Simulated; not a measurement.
# S2Be2Cu2, a composed functional: a self-consistent calculation at fixed positions

Program: an electronic-structure code (development build), plane waves with its own PAW datasets. The cell is a known structure type with other elements put in, at an estimated volume. It was generated, and needn't be a real material.

## Input

Lengths are in Å, energies in eV and positions fractional. Keys for the starting density, mixing and convergence are left out.

```yaml
crystal:
  lattice:
    - [3.62855517, 0.0, 0.0]
    - [0.0, 3.62855517, 0.0]
    - [0.0, 0.0, 6.03579228]
  atoms:
    - { symbol: S, position: [0.25, 0.25, 0.723] }
    - { symbol: S, position: [0.75, 0.75, 0.277] }
    - { symbol: Be, position: [0.25, 0.25, 0.151] }
    - { symbol: Be, position: [0.75, 0.75, 0.849] }
    - { symbol: Cu, position: [0.75, 0.25, 0.5], spin: 1.0 }
    - { symbol: Cu, position: [0.25, 0.75, 0.5], spin: 1.0 }
kpoints:
  mp_grid: { grid: [3, 3, 2], shift: [0, 0, 0] }
magnetization:
  spin_polarized: true
scf:
  occupations: { method: fermi_dirac }
hamiltonian:
  pseudopotentials: { kind: paw }
  xc: { preset: r2scan0, exx: 0.247 }
basis:
  ecutwfc: 500
```

## Result

The hybrid ran on the mesh above. Its free energy and density were then corrected to a 5×5×3 mesh, by adding the change that an r2SCAN run showed between the two meshes.

- Free energy: -15252.5980 eV per cell, -2542.0997 eV per atom (its zero depends on the PAW datasets)
- Valence electrons: 54
- k-points at the start of the run: 6
- Spin: collinear
- Total spin moment of the cell: about 0.7 μB

Electrons near each atom are the smooth valence density's integral over a sphere (radii in Å: S 1.32, Be 1.31, Cu 1.40). The spheres may overlap, only waves up to 11 Å⁻¹ are summed, and the values aren't ionic charges. The spin moments are the program's own, from other spheres that don't overlap.

| Atom | Electrons | Spin moment, μB |
|---|---|---|
| S 1 | 5.59 | 0.05 |
| S 2 | 5.59 | 0.05 |
| Be 3 | 1.30 | 0.22 |
| Be 4 | 1.30 | 0.22 |
| Cu 5 | 19.29 | 0.05 |
| Cu 6 | 19.29 | 0.05 |

Long-wave Fourier components of the smooth valence density, as its integral over the cell times exp(-iG·r), in electrons:

| h k l | d, Å | Re | Im |
|---|---|---|---|
| 0 0 1 | 6.036 | -35.3 | 0.00 |
| 0 1 1 | 3.110 | 4.65 | 0.00 |
| 0 1 -1 | 3.110 | -4.65 | 0.00 |
| 1 0 1 | 3.110 | 4.65 | 0.00 |
| 1 0 -1 | 3.110 | -4.65 | 0.00 |
| 0 0 2 | 3.018 | 24.0 | 0.00 |
| 1 1 0 | 2.566 | 22.9 | 0.00 |
| 1 -1 0 | 2.566 | -22.9 | 0.00 |
| 1 1 1 | 2.361 | -25.4 | 0.00 |
| 1 1 -1 | 2.361 | -25.4 | 0.00 |
| 1 -1 1 | 2.361 | 25.4 | 0.00 |
| 1 -1 -1 | 2.361 | 25.4 | 0.00 |
| 0 1 2 | 2.320 | -1.04 | 0.00 |
| 0 1 -2 | 2.320 | 1.04 | 0.00 |

This state isn't known to be the ground state.
